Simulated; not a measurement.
# WCu2H4, revPBE with spin-orbit coupling: a self-consistent calculation at fixed positions

Program: an electronic-structure code (development build), plane waves with its own PAW datasets. The cell is a known structure type with other elements put in, at an estimated volume. It was generated, and needn't be a real material.

## Input

Lengths are in Å, energies in eV and positions fractional. Keys for the starting density, mixing and convergence are left out.

```yaml
crystal:
  lattice:
    - [0.0, 4.401009, 0.0]
    - [4.401009, 0.0, 0.0]
    - [2.200505, 2.200505, -4.069633]
  atoms:
    - { symbol: W, position: [0.0, 0.0, 0.0] }
    - { symbol: Cu, position: [0.0, 0.5, 0.0] }
    - { symbol: Cu, position: [0.5, 0.0, 0.0] }
    - { symbol: H, position: [0.357, 0.357, 0.7622] }
    - { symbol: H, position: [0.643, 0.1192, 0.2378] }
    - { symbol: H, position: [0.8808, 0.8808, 0.7622] }
    - { symbol: H, position: [0.1192, 0.643, 0.2378] }
kpoints:
  mp_grid: { grid: [5, 5, 5], shift: [0.0, 0.0, 0.5] }
magnetization:
  noncollinear: true
  spin_orbit: true
scf:
  occupations: { method: fermi_dirac }
hamiltonian:
  pseudopotentials: { kind: paw_fr }
  xc: revpbe
basis:
  ecutwfc: 420
```

## Result

- Free energy: -23733.0055 eV per cell, -3390.4294 eV per atom (its zero depends on the PAW datasets)
- Energy extrapolated to zero smearing: -23732.9330 eV per cell
- Valence electrons: 56
- k-points at the start of the run: 18
- Spin: spinor wavefunctions, with every site's spin moment under 0.01 μB

Electrons near each atom are the smooth valence density's integral over a sphere (radii in Å: W 1.40, Cu 1.40, H 0.66). The spheres may overlap, only waves up to 11 Å⁻¹ are summed, and the values aren't ionic charges.

| Atom | Electrons |
|---|---|
| W 1 | 13.32 |
| Cu 2 | 19.35 |
| Cu 3 | 19.35 |
| H 4 | 0.71 |
| H 5 | 0.71 |
| H 6 | 0.71 |
| H 7 | 0.71 |

Long-wave Fourier components of the smooth valence density, as its integral over the cell times exp(-iG·r), in electrons:

| h k l | d, Å | Re | Im |
|---|---|---|---|
| 0 0 1 | 4.070 | 42.4 | 0.00 |
| 0 1 0 | 3.871 | 9.48 | 0.00 |
| 1 0 0 | 3.871 | 9.48 | 0.00 |
| 0 1 1 | 3.871 | 9.48 | 0.00 |
| 1 0 1 | 3.871 | 9.48 | 0.00 |
| 1 1 1 | 3.112 | -21.9 | 0.00 |
| 1 -1 0 | 3.112 | -21.9 | 0.00 |
| 1 1 0 | 2.472 | -20.5 | 2.37 |
| 1 1 2 | 2.472 | -20.5 | -2.37 |
| 1 -1 1 | 2.472 | -20.5 | 2.37 |
| 1 -1 -1 | 2.472 | -20.5 | -2.37 |
| 0 1 2 | 2.309 | 5.17 | 0.00 |
| 1 0 2 | 2.309 | 5.17 | 0.00 |
| 0 1 -1 | 2.309 | 5.17 | 0.00 |

A later search on this cell and these settings reached a state 21 meV per atom lower, so the state above isn't the ground state.
